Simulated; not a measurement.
# NaF6P, r2SCAN: a self-consistent calculation at fixed positions

Program: an electronic-structure code (development build), plane waves with its own PAW datasets. The cell is strained, with displaced atoms. It was generated, and needn't be a real material.

## Input

Lengths are in Å, energies in eV and positions fractional. Keys for the starting density, mixing and convergence are left out.

```yaml
crystal:
  lattice:
    - [-0.01412, 3.783393, 3.78971]
    - [3.765453, 0.003086, 3.772504]
    - [3.771978, 3.772712, -0.003439]
  atoms:
    - { symbol: Na, position: [0.488552, 0.522196, 0.517494] }
    - { symbol: F, position: [0.818737, 0.183426, 0.217777] }
    - { symbol: F, position: [0.201354, 0.801331, 0.206404] }
    - { symbol: F, position: [0.17226, 0.784398, 0.829312] }
    - { symbol: F, position: [0.78544, 0.19434, 0.820946] }
    - { symbol: F, position: [0.186878, 0.216225, 0.793479] }
    - { symbol: F, position: [0.826939, 0.795642, 0.162287] }
    - { symbol: P, position: [0.025466, 0.008604, 0.979677] }
kpoints:
  mp_grid: { grid: [4, 4, 4], shift: [0.0, 0.0, 0.0] }
magnetization:
  spin_polarized: false
scf:
  occupations: { method: fermi_dirac }
  lower_state_search: "off"
hamiltonian:
  pseudopotentials: { kind: paw }
  xc: r2scan
basis:
  ecutwfc: 500
```

## Result

- Free energy: -7108.7779 eV per cell, -888.5972 eV per atom (its zero depends on the PAW datasets)
- Energy extrapolated to zero smearing: -7108.7779 eV per cell
- Valence electrons: 56
- k-points at the start of the run: 36
- Spin: not polarised

Electrons near each atom are the smooth valence density's integral over a sphere (radii in Å: Na 1.40, F 0.96, P 1.39). The spheres may overlap, only waves up to 11 Å⁻¹ are summed, and the values aren't ionic charges.

| Atom | Electrons |
|---|---|
| Na 1 | 8.34 |
| F 2 | 6.94 |
| F 3 | 6.98 |
| F 4 | 7.07 |
| F 5 | 6.99 |
| F 6 | 7.06 |
| F 7 | 7.01 |
| P 8 | 15.30 |

Long-wave Fourier components of the smooth valence density, as its integral over the cell times exp(-iG·r), in electrons:

| h k l | d, Å | Re | Im |
|---|---|---|---|
| 1 0 0 | 4.379 | 9.30 | -0.70 |
| 0 0 1 | 4.363 | 8.79 | 0.65 |
| 1 1 1 | 4.357 | 4.79 | 1.23 |
| 0 1 0 | 4.353 | 6.31 | 1.31 |
| 1 1 0 | 3.783 | 23.9 | 2.03 |
| 1 0 1 | 3.776 | 23.4 | -0.19 |
| 0 1 1 | 3.776 | 23.5 | -0.85 |
| 1 0 -1 | 2.680 | 3.76 | 2.14 |
| 2 1 1 | 2.678 | 0.79 | -1.04 |
| 1 -1 0 | 2.673 | 1.55 | 1.46 |
| 0 1 -1 | 2.668 | 1.49 | 2.77 |
| 1 1 2 | 2.667 | 0.37 | 2.63 |
| 1 2 1 | 2.665 | -0.45 | -3.22 |
| 2 1 0 | 2.287 | -6.62 | 1.65 |

This state isn't known to be the ground state.
